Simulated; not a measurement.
# Ga4As8Sr2, r2SCAN: a self-consistent calculation at fixed positions

Program: an electronic-structure code (development build), plane waves with its own PAW datasets. The cell is a known structure type with other elements put in, then strained and with its atoms displaced. It was generated, and needn't be a real material.

## Input

Lengths are in Å, energies in eV and positions fractional. Keys for the starting density, mixing and convergence are left out.

```yaml
crystal:
  lattice:
    - [3.03759, 5.252518, -0.026186]
    - [3.051097, -5.260352, 0.037708]
    - [-0.019889, 0.063965, -10.528892]
  atoms:
    - { symbol: Ga, position: [0.221793, 0.772528, 0.003047] }
    - { symbol: Ga, position: [0.772476, 0.239139, 0.0012] }
    - { symbol: Ga, position: [0.759163, 0.2284, 0.521269] }
    - { symbol: Ga, position: [0.238064, 0.698719, 0.499219] }
    - { symbol: As, position: [0.493055, 0.988206, 0.658155] }
    - { symbol: As, position: [0.02143, 0.521454, 0.802959] }
    - { symbol: As, position: [0.578559, 0.045902, 0.329541] }
    - { symbol: As, position: [0.97152, 0.469073, 0.156981] }
    - { symbol: As, position: [0.707177, 0.861583, 0.991177] }
    - { symbol: As, position: [0.318355, 0.205825, 0.015962] }
    - { symbol: As, position: [0.821535, 0.682924, 0.497599] }
    - { symbol: As, position: [0.189293, 0.333708, 0.507486] }
    - { symbol: Sr, position: [0.482265, 0.567845, 0.768443] }
    - { symbol: Sr, position: [0.512495, 0.544813, 0.249497] }
kpoints:
  mp_grid: { grid: [4, 4, 2], shift: [0.0, 0.0, 0.0] }
magnetization:
  spin_polarized: false
scf:
  occupations: { method: fermi_dirac }
  lower_state_search: "off"
hamiltonian:
  pseudopotentials: { kind: paw }
  xc: r2scan
basis:
  ecutwfc: 500
```

## Result

- Free energy: -61186.0125 eV per cell, -4370.4295 eV per atom (its zero depends on the PAW datasets)
- Energy extrapolated to zero smearing: -61185.8453 eV per cell
- Valence electrons: 192
- k-points at the start of the run: 20
- Spin: not polarised

Electrons near each atom are the smooth valence density's integral over a sphere (radii in Å: Ga 1.40, As 1.40, Sr 1.40). The spheres may overlap, only waves up to 11 Å⁻¹ are summed, and the values aren't ionic charges.

| Atom | Electrons |
|---|---|
| Ga 1 | 12.18 |
| Ga 2 | 12.68 |
| Ga 3 | 12.62 |
| Ga 4 | 12.53 |
| As 5 | 14.32 |
| As 6 | 14.00 |
| As 7 | 13.98 |
| As 8 | 14.33 |
| As 9 | 14.23 |
| As 10 | 13.97 |
| As 11 | 13.93 |
| As 12 | 14.33 |
| Sr 13 | 8.18 |
| Sr 14 | 8.08 |

Long-wave Fourier components of the smooth valence density, as its integral over the cell times exp(-iG·r), in electrons:

| h k l | d, Å | Re | Im |
|---|---|---|---|
| 0 0 1 | 10.528 | -0.98 | 2.08 |
| 0 1 0 | 5.274 | -13.5 | -0.87 |
| 0 0 2 | 5.264 | 54.1 | -8.65 |
| 1 0 0 | 5.263 | -6.69 | 6.30 |
| 1 -1 0 | 5.256 | -48.2 | 14.8 |
| 0 1 -1 | 4.734 | 10.9 | -0.86 |
| 1 -1 1 | 4.726 | 0.94 | -8.27 |
| 1 0 1 | 4.713 | 13.3 | 0.47 |
| 1 0 -1 | 4.702 | -2.14 | -1.83 |
| 0 1 1 | 4.698 | -4.90 | -3.08 |
| 1 -1 -1 | 4.680 | 5.74 | -1.46 |
| 0 1 -2 | 3.744 | 20.6 | -5.67 |
| 1 -1 2 | 3.742 | 1.00 | 7.31 |
| 1 0 2 | 3.727 | 9.92 | -4.39 |

This state isn't known to be the ground state.
